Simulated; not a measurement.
# BeSn3, r2SCAN: a self-consistent calculation at fixed positions

Program: an electronic-structure code (development build), plane waves with its own PAW datasets. The cell is a known structure type with other elements put in, at an estimated volume. It was generated, and needn't be a real material.

## Input

Lengths are in Å, energies in eV and positions fractional. Keys for the starting density, mixing and convergence are left out.

```yaml
crystal:
  lattice:
    - [4.401576, 0.0, 0.0]
    - [0.0, 4.401576, 0.0]
    - [0.0, 0.0, 4.401576]
  atoms:
    - { symbol: Be, position: [0.0, 0.0, 0.0] }
    - { symbol: Sn, position: [0.0, 0.5, 0.5] }
    - { symbol: Sn, position: [0.5, 0.0, 0.5] }
    - { symbol: Sn, position: [0.5, 0.5, 0.0] }
kpoints:
  mp_grid: { grid: [4, 4, 4], shift: [0.5, 0.5, 0.5] }
magnetization:
  spin_polarized: false
scf:
  occupations: { method: fermi_dirac }
  lower_state_search: "off"
hamiltonian:
  pseudopotentials: { kind: paw }
  xc: r2scan
basis:
  ecutwfc: 500
```

## Result

- Free energy: -18206.7434 eV per cell, -4551.6859 eV per atom (its zero depends on the PAW datasets)
- Energy extrapolated to zero smearing: -18206.7296 eV per cell
- Valence electrons: 44
- k-points at the start of the run: 4
- Spin: not polarised

Electrons near each atom are the smooth valence density's integral over a sphere (radii in Å: Be 1.31, Sn 1.40). The spheres may overlap, only waves up to 11 Å⁻¹ are summed, and the values aren't ionic charges.

| Atom | Electrons |
|---|---|
| Be 1 | 1.29 |
| Sn 2 | 12.27 |
| Sn 3 | 12.27 |
| Sn 4 | 12.27 |

Long-wave Fourier components of the smooth valence density, as its integral over the cell times exp(-iG·r), in electrons:

| h k l | d, Å | Re | Im |
|---|---|---|---|
| 0 0 1 | 4.402 | -9.50 | 0.00 |
| 0 1 0 | 4.402 | -9.50 | 0.00 |
| 1 0 0 | 4.402 | -9.50 | 0.00 |
| 0 1 1 | 3.112 | -7.93 | 0.00 |
| 0 1 -1 | 3.112 | -7.93 | 0.00 |
| 1 0 1 | 3.112 | -7.93 | 0.00 |
| 1 0 -1 | 3.112 | -7.93 | 0.00 |
| 1 1 0 | 3.112 | -7.93 | 0.00 |
| 1 -1 0 | 3.112 | -7.93 | 0.00 |
| 1 1 1 | 2.541 | 21.0 | 0.00 |
| 1 1 -1 | 2.541 | 21.0 | 0.00 |
| 1 -1 1 | 2.541 | 21.0 | 0.00 |
| 1 -1 -1 | 2.541 | 21.0 | 0.00 |
| 0 0 2 | 2.201 | 17.6 | 0.00 |

This state isn't known to be the ground state.
